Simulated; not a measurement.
# Ni3Ga3MnCo, r2SCAN: a self-consistent calculation at fixed positions

Program: an electronic-structure code (development build), plane waves with its own PAW datasets. The cell is a stack of two films. It was generated, and needn't be a real material.

## Input

Lengths are in Å, energies in eV and positions fractional. Keys for the starting density, mixing and convergence are left out.

```yaml
crystal:
  lattice:
    - [4.059074, 0.032953, -0.004056]
    - [2.000998, -3.453299, -0.007196]
    - [-0.007261, 0.010684, 7.303969]
  atoms:
    - { symbol: Ni, position: [0.80199, 0.580574, 0.263201] }
    - { symbol: Ga, position: [0.046768, 0.959967, 0.063398] }
    - { symbol: Ni, position: [0.400009, 0.289319, 0.157443] }
    - { symbol: Ni, position: [0.062163, 0.934911, 0.386988] }
    - { symbol: Ga, position: [0.998515, 0.440756, 0.865297] }
    - { symbol: Ga, position: [0.331957, 0.807373, 0.647871] }
    - { symbol: Mn, position: [0.981094, 0.517519, 0.535847] }
    - { symbol: Co, position: [0.678115, 0.162081, 0.763148] }
kpoints:
  mp_grid: { grid: [5, 5, 3], shift: [0.5, 0.0, 0.0] }
magnetization:
  spin_polarized: false
scf:
  occupations: { method: fermi_dirac }
  lower_state_search: "off"
hamiltonian:
  pseudopotentials: { kind: paw }
  xc: r2scan
basis:
  ecutwfc: 500
```

## Result

- Free energy: -37939.2247 eV per cell, -4742.4031 eV per atom (its zero depends on the PAW datasets)
- Energy extrapolated to zero smearing: -37939.0670 eV per cell
- Valence electrons: 125
- k-points at the start of the run: 38
- Spin: not polarised

Electrons near each atom are the smooth valence density's integral over a sphere (radii in Å: Ni 1.38, Ga 1.40, Mn 1.40, Co 1.39). The spheres may overlap, only waves up to 11 Å⁻¹ are summed, and the values aren't ionic charges.

| Atom | Electrons |
|---|---|
| Ni 1 | 18.11 |
| Ga 2 | 12.52 |
| Ni 3 | 17.85 |
| Ni 4 | 18.18 |
| Ga 5 | 12.56 |
| Ga 6 | 12.71 |
| Mn 7 | 15.14 |
| Co 8 | 16.98 |

Long-wave Fourier components of the smooth valence density, as its integral over the cell times exp(-iG·r), in electrons:

| h k l | d, Å | Re | Im |
|---|---|---|---|
| 0 0 1 | 7.304 | -5.44 | -9.25 |
| 0 0 2 | 3.652 | -18.5 | -6.13 |
| 1 0 0 | 3.529 | 26.2 | 1.93 |
| 1 1 0 | 3.479 | 1.34 | 3.80 |
| 0 1 0 | 3.469 | -3.25 | -3.58 |
| 1 0 -1 | 3.178 | -6.30 | 7.45 |
| 1 0 1 | 3.177 | -13.8 | -6.29 |
| 1 1 -1 | 3.145 | -1.28 | 5.53 |
| 0 1 -1 | 3.138 | -5.24 | -23.3 |
| 1 1 1 | 3.137 | -3.29 | 15.1 |
| 0 1 1 | 3.130 | 7.18 | -16.0 |
| 1 0 -2 | 2.538 | 34.5 | -41.1 |
| 1 0 2 | 2.537 | 6.61 | 4.54 |
| 1 1 -2 | 2.523 | -3.28 | -5.50 |

This state isn't known to be the ground state.
